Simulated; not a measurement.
# V2Te2, r2SCAN: a self-consistent calculation at fixed positions

Program: an electronic-structure code (development build), plane waves with its own PAW datasets. The cell is a known structure type with other elements put in, at an estimated volume. It was generated, and needn't be a real material.

## Input

Lengths are in Å, energies in eV and positions fractional. Keys for the starting density, mixing and convergence are left out.

```yaml
crystal:
  lattice:
    - [5.89854752, 2.94927376, 2.94927376]
    - [2.94927376, 5.89854752, 2.94927376]
    - [2.94927376, 2.94927376, 5.89854752]
  atoms:
    - { symbol: V, position: [0.0, 0.0, 0.0], spin: 2.0 }
    - { symbol: V, position: [0.5, 0.5, 0.5], spin: -2.0 }
    - { symbol: Te, position: [0.25, 0.25, 0.25] }
    - { symbol: Te, position: [0.75, 0.75, 0.75] }
kpoints:
  mp_grid: { grid: [5, 5, 5], shift: [0.5, 0.5, 0.5] }
magnetization:
  spin_polarized: true
scf:
  occupations: { method: fermi_dirac, width: 0.0148 }
hamiltonian:
  pseudopotentials: { kind: paw }
  xc: r2scan
basis:
  ecutwfc: 500
```

## Result

- Free energy: -19825.6634 eV per cell, -4956.4159 eV per atom (its zero depends on the PAW datasets)
- Energy extrapolated to zero smearing: -19825.6634 eV per cell
- Valence electrons: 58
- k-points at the start of the run: 19
- Spin: collinear
- Total spin moment of the cell: about 0.0 μB

Electrons near each atom are the smooth valence density's integral over a sphere (radii in Å: V 1.40, Te 1.40). The spheres may overlap, only waves up to 11 Å⁻¹ are summed, and the values aren't ionic charges. The spin moments are the program's own, from other spheres that don't overlap.

| Atom | Electrons | Spin moment, μB |
|---|---|---|
| V 1 | 11.71 | 2.77 |
| V 2 | 11.71 | -2.77 |
| Te 3 | 14.25 | 0.00 |
| Te 4 | 14.25 | 0.00 |

Long-wave Fourier components of the smooth valence density, as the integral over the cell of the density times exp(-iG·r), in electrons:

| h k l | d, Å | Re | Im |
|---|---|---|---|
| 0 1 1 | 3.405 | -2.82 | 0.00 |
| 1 0 1 | 3.405 | -2.82 | 0.00 |
| 1 1 0 | 3.405 | -2.82 | 0.00 |
| 2 2 2 | 3.405 | -2.78 | 0.00 |
| 1 1 2 | 2.949 | 35.0 | 0.00 |
| 1 2 1 | 2.949 | 35.0 | 0.00 |
| 2 1 1 | 2.949 | 35.0 | 0.00 |
| 1 -1 0 | 2.086 | 24.8 | 0.00 |
| 1 0 -1 | 2.086 | 24.8 | 0.00 |
| 2 3 3 | 2.086 | 24.9 | 0.00 |
| 0 1 -1 | 2.086 | 24.8 | 0.00 |
| 3 2 3 | 2.086 | 24.9 | 0.00 |
| 3 3 2 | 2.086 | 24.9 | 0.00 |
| 0 0 2 | 1.778 | 0.02 | 0.00 |

This state isn't known to be the ground state.
